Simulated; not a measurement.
# PbTiO3, r2SCAN: a self-consistent calculation at fixed positions

Program: an electronic-structure code (development build), plane waves with its own PAW datasets. The cell is strained, with displaced atoms. It was generated, and needn't be a real material.

## Input

Lengths are in Å, energies in eV and positions fractional. Keys for the starting density, mixing and convergence are left out.

```yaml
crystal:
  lattice:
    - [3.906362, -0.041664, -0.013303]
    - [-0.043862, 4.199632, 0.013933]
    - [-0.012887, 0.012821, 3.779492]
  atoms:
    - { symbol: Pb, position: [0.988697, 0.955255, 0.98176] }
    - { symbol: Ti, position: [0.464655, 0.506599, 0.453023] }
    - { symbol: O, position: [0.519433, 0.505404, 0.977044] }
    - { symbol: O, position: [0.504036, 0.967954, 0.511494] }
    - { symbol: O, position: [0.961366, 0.469077, 0.5395] }
kpoints:
  mp_grid: { grid: [5, 4, 5], shift: [0.5, 0.0, 0.5] }
magnetization:
  spin_polarized: true
scf:
  occupations: { method: fermi_dirac }
hamiltonian:
  pseudopotentials: { kind: paw }
  xc: r2scan
basis:
  ecutwfc: 500
```

## Result

- Free energy: -16135.1315 eV per cell, -3227.0263 eV per atom (its zero depends on the PAW datasets)
- Energy extrapolated to zero smearing: -16135.1315 eV per cell
- Valence electrons: 44
- k-points at the start of the run: 51
- Spin: collinear, with every site's spin moment under 0.01 μB

Electrons near each atom are the smooth valence density's integral over a sphere (radii in Å: Pb 1.40, Ti 1.40, O 0.95). The spheres may overlap, only waves up to 11 Å⁻¹ are summed, and the values aren't ionic charges.

| Atom | Electrons |
|---|---|
| Pb 1 | 11.79 |
| Ti 2 | 11.90 |
| O 3 | 5.79 |
| O 4 | 5.68 |
| O 5 | 5.72 |

Long-wave Fourier components of the smooth valence density, as the integral over the cell of the density times exp(-iG·r), in electrons:

| h k l | d, Å | Re | Im |
|---|---|---|---|
| 0 1 0 | 4.199 | -4.74 | 3.29 |
| 1 0 0 | 3.906 | -4.26 | 0.78 |
| 0 0 1 | 3.779 | -3.92 | 0.92 |
| 1 -1 0 | 2.890 | 9.36 | 0.73 |
| 1 1 0 | 2.830 | 9.37 | 0.30 |
| 0 1 1 | 2.818 | 8.73 | 3.09 |
| 0 1 -1 | 2.800 | 8.69 | 0.33 |
| 1 0 -1 | 2.725 | 9.67 | -1.48 |
| 1 0 1 | 2.707 | 8.02 | 3.97 |
| 1 -1 -1 | 2.307 | 10.2 | -1.88 |
| 1 -1 1 | 2.285 | 11.2 | -5.09 |
| 1 1 -1 | 2.266 | 9.29 | 3.99 |
| 1 1 1 | 2.265 | 10.4 | 0.82 |
| 0 2 0 | 2.099 | 18.3 | 4.37 |

This state isn't known to be the ground state.
